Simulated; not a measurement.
# Nd2Ga4, PBE +U: a self-consistent calculation at fixed positions

Program: an electronic-structure code (development build), plane waves with its own PAW datasets. The cell matches entry 1539627 of the Crystallography Open Database, at 1.010 times its volume per atom.

## Input

Lengths are in Å, energies in eV and positions fractional. Keys for the starting density, mixing and convergence are left out.

```yaml
crystal:
  lattice:
    - [4.29760133, 0.0, 0.0]
    - [-4.29760133, 7.44367026, 0.0]
    - [0.0, 0.0, 4.29860474]
  atoms:
    - { symbol: Nd, position: [0.0, 0.0, 0.0], spin: 3.0 }
    - { symbol: Nd, position: [0.0, 0.5, 0.0], spin: 3.0 }
    - { symbol: Ga, position: [0.3333, 0.33335, 0.5] }
    - { symbol: Ga, position: [0.3333, 0.83335, 0.5] }
    - { symbol: Ga, position: [0.6666, 0.16665, 0.5] }
    - { symbol: Ga, position: [0.6666, 0.66665, 0.5] }
kpoints:
  mp_grid: { grid: [5, 3, 4], shift: [0.0, 0.5, 0.5] }
magnetization:
  spin_polarized: true
scf:
  occupations: { method: fermi_dirac }
  lower_state_search: full
hamiltonian:
  pseudopotentials: { kind: paw }
  xc: pbe
  hubbard: { projectors: atomic, sites: [{ species: Nd, l: f, u_eff: 2.02 }] }
basis:
  ecutwfc: 420
```

## Result

- Free energy: -29797.1304 eV per cell, -4966.1884 eV per atom (its zero depends on the PAW datasets)
- Energy extrapolated to zero smearing: -29797.0512 eV per cell
- Valence electrons: 80
- k-points at the start of the run: 30 (the crystal's symmetry wasn't imposed)
- Spin: collinear
- Total spin moment of the cell: about 0.0 μB

Electrons near each atom are the smooth valence density's integral over a sphere (radii in Å: Nd 1.40, Ga 1.40). The spheres may overlap, only waves up to 11 Å⁻¹ are summed, and the values aren't ionic charges. The spin moments are the program's own, from other spheres that don't overlap.

| Atom | Electrons | Spin moment, μB |
|---|---|---|
| Nd 1 | 11.49 | -3.25 |
| Nd 2 | 11.49 | 3.25 |
| Ga 3 | 12.23 | 0.00 |
| Ga 4 | 12.23 | 0.00 |
| Ga 5 | 12.23 | 0.00 |
| Ga 6 | 12.23 | 0.00 |

Long-wave Fourier components of the smooth valence density, as its integral over the cell times exp(-iG·r), in electrons:

| h k l | d, Å | Re | Im |
|---|---|---|---|
| 0 0 1 | 4.299 | -24.2 | 0.00 |
| 0 2 0 | 3.722 | -3.88 | 0.00 |
| 1 0 0 | 3.722 | -3.90 | -0.01 |
| 1 -2 0 | 3.722 | -3.90 | -0.01 |
| 0 2 1 | 2.814 | 29.5 | 0.00 |
| 0 2 -1 | 2.814 | 29.5 | 0.00 |
| 1 0 1 | 2.814 | 29.5 | 0.01 |
| 1 0 -1 | 2.814 | 29.5 | 0.01 |
| 1 -2 1 | 2.814 | 29.5 | 0.01 |
| 1 -2 -1 | 2.814 | 29.5 | 0.01 |
| 0 0 2 | 2.149 | 36.7 | 0.00 |
| 1 2 0 | 2.149 | 36.7 | 0.01 |
| 1 -4 0 | 2.149 | 36.7 | 0.01 |
| 2 -2 0 | 2.149 | 36.7 | 0.02 |

This state isn't known to be the ground state. An open f shell has many self-consistent states, and a run often ends in a higher one.
